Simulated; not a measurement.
# Mn2La6N6F, r2SCAN: a self-consistent calculation at fixed positions

Program: an electronic-structure code (development build), plane waves with its own PAW datasets. The cell is a known structure type with other elements put in, at an estimated volume. It was generated, and needn't be a real material.

## Input

Lengths are in Å, energies in eV and positions fractional. Keys for the starting density, mixing and convergence are left out.

```yaml
crystal:
  lattice:
    - [4.698879, 2.712902, 3.241944]
    - [-4.698879, 2.712902, 3.241944]
    - [0.0, -5.425804, 3.241944]
  atoms:
    - { symbol: Mn, position: [0.3788, 0.3788, 0.3788] }
    - { symbol: Mn, position: [0.6212, 0.6212, 0.6212] }
    - { symbol: La, position: [0.20469, 0.3531, 0.89398] }
    - { symbol: La, position: [0.89398, 0.20469, 0.3531] }
    - { symbol: La, position: [0.3531, 0.89398, 0.20469] }
    - { symbol: La, position: [0.79531, 0.6469, 0.10602] }
    - { symbol: La, position: [0.10602, 0.79531, 0.6469] }
    - { symbol: La, position: [0.6469, 0.10602, 0.79531] }
    - { symbol: "N", position: [0.53504, 0.28034, 0.15707] }
    - { symbol: "N", position: [0.15707, 0.53504, 0.28034] }
    - { symbol: "N", position: [0.28034, 0.15707, 0.53504] }
    - { symbol: "N", position: [0.46496, 0.71966, 0.84293] }
    - { symbol: "N", position: [0.84293, 0.46496, 0.71966] }
    - { symbol: "N", position: [0.71966, 0.84293, 0.46496] }
    - { symbol: F, position: [0.0, 0.0, 0.0] }
kpoints:
  mp_grid: { grid: [3, 3, 3], shift: [0.5, 0.5, 0.5] }
magnetization:
  spin_polarized: false
scf:
  occupations: { method: fermi_dirac }
  lower_state_search: "off"
hamiltonian:
  pseudopotentials: { kind: paw }
  xc: r2scan
total_charge: 2
basis:
  ecutwfc: 500
```

## Result

- Free energy: -48560.0560 eV per cell, -3237.3371 eV per atom (its zero depends on the PAW datasets)
- Energy extrapolated to zero smearing: -48559.8902 eV per cell
- Valence electrons: 131
- k-points at the start of the run: 6
- Spin: not polarised

Electrons near each atom are the smooth valence density's integral over a sphere (radii in Å: Mn 1.40, La 1.40, N 1.02, F 0.96). The spheres may overlap, only waves up to 11 Å⁻¹ are summed, and the values aren't ionic charges.

| Atom | Electrons |
|---|---|
| Mn 1 | 15.34 |
| Mn 2 | 15.34 |
| La 3 | 8.21 |
| La 4 | 8.21 |
| La 5 | 8.21 |
| La 6 | 8.21 |
| La 7 | 8.21 |
| La 8 | 8.21 |
| N 9 | 4.80 |
| N 10 | 4.80 |
| N 11 | 4.80 |
| N 12 | 4.80 |
| N 13 | 4.80 |
| N 14 | 4.80 |
| F 15 | 6.74 |

Long-wave Fourier components of the smooth valence density, as its integral over the cell times exp(-iG·r), in electrons:

| h k l | d, Å | Re | Im |
|---|---|---|---|
| 0 0 1 | 6.242 | -11.1 | 0.00 |
| 0 1 0 | 6.242 | -11.1 | 0.00 |
| 1 0 0 | 6.242 | -11.1 | 0.00 |
| 1 0 -1 | 4.699 | 20.9 | 0.00 |
| 0 1 -1 | 4.699 | 20.9 | 0.00 |
| 1 -1 0 | 4.699 | 20.9 | 0.00 |
| 1 0 1 | 4.175 | -1.54 | 0.00 |
| 1 1 0 | 4.175 | -1.54 | 0.00 |
| 0 1 1 | 4.175 | -1.54 | 0.00 |
| 1 1 -1 | 3.754 | -11.1 | 0.00 |
| 1 -1 1 | 3.754 | -11.1 | 0.00 |
| 1 -1 -1 | 3.754 | -11.1 | 0.00 |
| 1 1 1 | 3.242 | 15.4 | 0.00 |
| 0 0 2 | 3.121 | -3.88 | 0.00 |

This state isn't known to be the ground state.
